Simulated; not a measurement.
# Sn2Ag2La2, PBEsol: a self-consistent calculation at fixed positions

Program: an electronic-structure code (development build), plane waves with its own PAW datasets. The cell is a known structure type with other elements put in, at an estimated volume. It was generated, and needn't be a real material.

## Input

Lengths are in Å, energies in eV and positions fractional. Keys for the starting density, mixing and convergence are left out.

```yaml
crystal:
  lattice:
    - [2.34479, 4.061296, 0.0]
    - [-2.34479, 4.061296, 0.0]
    - [0.0, 0.0, 8.12362]
  atoms:
    - { symbol: Sn, position: [0.3333, 0.3334, 0.4582] }
    - { symbol: Sn, position: [0.6666, 0.6667, 0.9582] }
    - { symbol: Ag, position: [0.3333, 0.3334, 0.0014] }
    - { symbol: Ag, position: [0.6666, 0.6667, 0.5014] }
    - { symbol: La, position: [0.0, 0.0, 0.25] }
    - { symbol: La, position: [0.0, 0.0, 0.75] }
kpoints:
  mp_grid: { grid: [5, 5, 3], shift: [0.0, 0.0, 0.0] }
magnetization:
  spin_polarized: false
scf:
  occupations: { method: fermi_dirac, width: 0.0973 }
  lower_state_search: "off"
hamiltonian:
  pseudopotentials: { kind: paw }
  xc: pbesol
basis:
  ecutwfc: 420
```

## Result

- Free energy: -39270.4402 eV per cell, -6545.0734 eV per atom (its zero depends on the PAW datasets)
- Energy extrapolated to zero smearing: -39270.4203 eV per cell
- Valence electrons: 88
- k-points at the start of the run: 24
- Spin: not polarised

Electrons near each atom are the smooth valence density's integral over a sphere (radii in Å: Sn 1.40, Ag 1.40, La 1.40). The spheres may overlap, only waves up to 11 Å⁻¹ are summed, and the values aren't ionic charges.

| Atom | Electrons |
|---|---|
| Sn 1 | 12.45 |
| Sn 2 | 12.45 |
| Ag 3 | 18.18 |
| Ag 4 | 18.18 |
| La 5 | 8.18 |
| La 6 | 8.18 |

Long-wave Fourier components of the smooth valence density, as its integral over the cell times exp(-iG·r), in electrons:

| h k l | d, Å | Re | Im |
|---|---|---|---|
| 0 0 2 | 4.062 | 35.6 | 9.77 |
| 1 1 0 | 4.061 | -13.2 | 0.00 |
| 0 1 0 | 4.061 | -13.2 | 0.01 |
| 1 0 0 | 4.061 | -13.2 | -0.01 |
| 1 1 1 | 3.633 | 4.54 | 8.76 |
| 1 1 -1 | 3.633 | -4.54 | 8.76 |
| 0 1 1 | 3.633 | -4.54 | -8.76 |
| 0 1 -1 | 3.633 | 4.54 | -8.76 |
| 1 0 1 | 3.633 | -4.54 | -8.76 |
| 1 0 -1 | 3.633 | 4.54 | -8.76 |
| 1 1 2 | 2.872 | -26.3 | -3.73 |
| 1 1 -2 | 2.872 | -26.3 | 3.73 |
| 0 1 2 | 2.872 | -26.3 | -3.72 |
| 0 1 -2 | 2.872 | -26.3 | 3.74 |

This state isn't known to be the ground state.
